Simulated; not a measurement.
# Se4VMn2, HSE06: a self-consistent calculation at fixed positions

Program: an electronic-structure code (development build), plane waves with its own PAW datasets. The cell is a known structure type with other elements put in, at an estimated volume. It was generated, and needn't be a real material.

## Input

Lengths are in Å, energies in eV and positions fractional. Keys for the starting density, mixing and convergence are left out.

```yaml
crystal:
  lattice:
    - [0.0, 3.326547, 0.0]
    - [6.11546, 0.0, 0.0]
    - [-2.753211, 1.663274, -5.99054]
  atoms:
    - { symbol: Se, position: [0.3675, 0.9726, 0.265] }
    - { symbol: Se, position: [0.6325, 0.0274, 0.735] }
    - { symbol: V, position: [0.0, 0.0, 0.0] }
    - { symbol: Se, position: [0.8938, 0.4493, 0.2124] }
    - { symbol: Se, position: [0.1062, 0.5507, 0.7876] }
    - { symbol: Mn, position: [0.2561, 0.6904, 0.4878] }
    - { symbol: Mn, position: [0.7439, 0.3096, 0.5122] }
kpoints:
  mp_grid: { grid: [4, 2, 2], shift: [0, 0, 0] }
magnetization:
  spin_polarized: false
scf:
  occupations: { method: fermi_dirac }
hamiltonian:
  pseudopotentials: { kind: paw }
  xc: hse06
basis:
  ecutwfc: 420
```

## Result

The hybrid ran on the mesh above. Its free energy and density were then corrected to a 6×3×3 mesh, by adding the change that a PBE run showed between the two meshes.

- Free energy: -32588.0892 eV per cell, -4655.4413 eV per atom (its zero depends on the PAW datasets)
- Valence electrons: 107
- k-points at the start of the run: 12
- Spin: not polarised

Electrons near each atom are the smooth valence density's integral over a sphere (radii in Å: Se 1.40, V 1.40, Mn 1.40). The spheres may overlap, only waves up to 11 Å⁻¹ are summed, and the values aren't ionic charges.

| Atom | Electrons |
|---|---|
| Se 1 | 15.20 |
| Se 2 | 15.20 |
| V 3 | 12.37 |
| Se 4 | 15.16 |
| Se 5 | 15.16 |
| Mn 6 | 14.54 |
| Mn 7 | 14.54 |

Long-wave Fourier components of the smooth valence density, as its integral over the cell times exp(-iG·r), in electrons:

| h k l | d, Å | Re | Im |
|---|---|---|---|
| 0 0 1 | 5.990 | -11.5 | 0.00 |
| 0 1 0 | 5.557 | 2.42 | 0.00 |
| 0 1 -1 | 5.333 | 13.7 | 0.00 |
| 0 1 1 | 3.423 | 8.31 | 0.00 |
| 0 1 -2 | 3.267 | 5.21 | 0.00 |
| 1 0 0 | 3.205 | 10.3 | 0.00 |
| 1 0 1 | 3.205 | 10.3 | 0.00 |
| 0 2 -1 | 3.054 | 6.83 | 0.00 |
| 0 0 2 | 2.995 | -11.9 | 0.00 |
| 1 1 0 | 2.921 | 4.13 | 0.00 |
| 1 -1 1 | 2.921 | 4.11 | 0.00 |
| 0 2 0 | 2.778 | 29.3 | 0.00 |
| 0 2 -2 | 2.667 | -45.2 | 0.00 |
| 1 1 1 | 2.651 | -44.4 | 0.00 |

This state isn't known to be the ground state.
